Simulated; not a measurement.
# Bi2Ag2K4, a composed functional: a self-consistent calculation at fixed positions

Program: an electronic-structure code (development build), plane waves with its own PAW datasets. The cell matches entry 7209319 of the Crystallography Open Database, at 0.994 times its volume per atom.

## Input

Lengths are in Å, energies in eV and positions fractional. Keys for the starting density, mixing and convergence are left out.

```yaml
crystal:
  lattice:
    - [5.269142, 4.181384, 0.0]
    - [5.269142, -4.181384, 0.0]
    - [0.0, 0.0, -6.316983]
  atoms:
    - { symbol: Bi, position: [0.2302, 0.7698, 0.75] }
    - { symbol: Bi, position: [0.7698, 0.2302, 0.25] }
    - { symbol: Ag, position: [0.496, 0.496, 0.0] }
    - { symbol: Ag, position: [0.504, 0.504, 0.5] }
    - { symbol: K, position: [0.678, 0.976, 0.737] }
    - { symbol: K, position: [0.322, 0.024, 0.237] }
    - { symbol: K, position: [0.976, 0.678, 0.263] }
    - { symbol: K, position: [0.024, 0.322, 0.763] }
kpoints:
  mp_grid: { grid: [2, 2, 2], shift: [0, 0, 0] }
magnetization:
  spin_polarized: false
scf:
  occupations: { method: fermi_dirac }
hamiltonian:
  pseudopotentials: { kind: paw }
  xc:
    exchange: pbe
    correlation: pbe
    exx: { coeff: 0.214, omega: 0.144 }
basis:
  ecutwfc: 420
```

## Result

The hybrid ran on the mesh above. Its free energy and density were then corrected to a 3×3×3 mesh, by adding the change that a PBE run showed between the two meshes.

- Free energy: -46143.5021 eV per cell, -5767.9378 eV per atom (its zero depends on the PAW datasets)
- Valence electrons: 104
- k-points at the start of the run: 6
- Spin: not polarised

Electrons near each atom are the smooth valence density's integral over a sphere (radii in Å: Bi 1.40, Ag 1.40, K 1.40). The spheres may overlap, only waves up to 11 Å⁻¹ are summed, and the values aren't ionic charges.

| Atom | Electrons |
|---|---|
| Bi 1 | 12.98 |
| Bi 2 | 12.98 |
| Ag 3 | 18.06 |
| Ag 4 | 18.06 |
| K 5 | 7.84 |
| K 6 | 7.84 |
| K 7 | 7.84 |
| K 8 | 7.84 |

Long-wave Fourier components of the smooth valence density, as its integral over the cell times exp(-iG·r), in electrons:

| h k l | d, Å | Re | Im |
|---|---|---|---|
| 0 1 0 | 6.551 | -23.0 | 0.00 |
| 1 0 0 | 6.551 | -23.0 | 0.00 |
| 1 1 0 | 5.269 | 41.1 | 0.00 |
| 0 1 1 | 4.547 | -12.4 | -1.93 |
| 0 1 -1 | 4.547 | 12.4 | -1.93 |
| 1 0 1 | 4.547 | 12.4 | -1.93 |
| 1 0 -1 | 4.547 | -12.4 | -1.93 |
| 1 -1 0 | 4.181 | 2.11 | 0.00 |
| 1 1 1 | 4.046 | 0.00 | -0.18 |
| 1 1 -1 | 4.046 | 0.00 | -0.18 |
| 1 -1 1 | 3.487 | -17.0 | 0.00 |
| 1 -1 -1 | 3.487 | 17.0 | 0.00 |
| 0 2 0 | 3.275 | 13.8 | 0.00 |
| 2 0 0 | 3.275 | 13.8 | 0.00 |

This state isn't known to be the ground state.
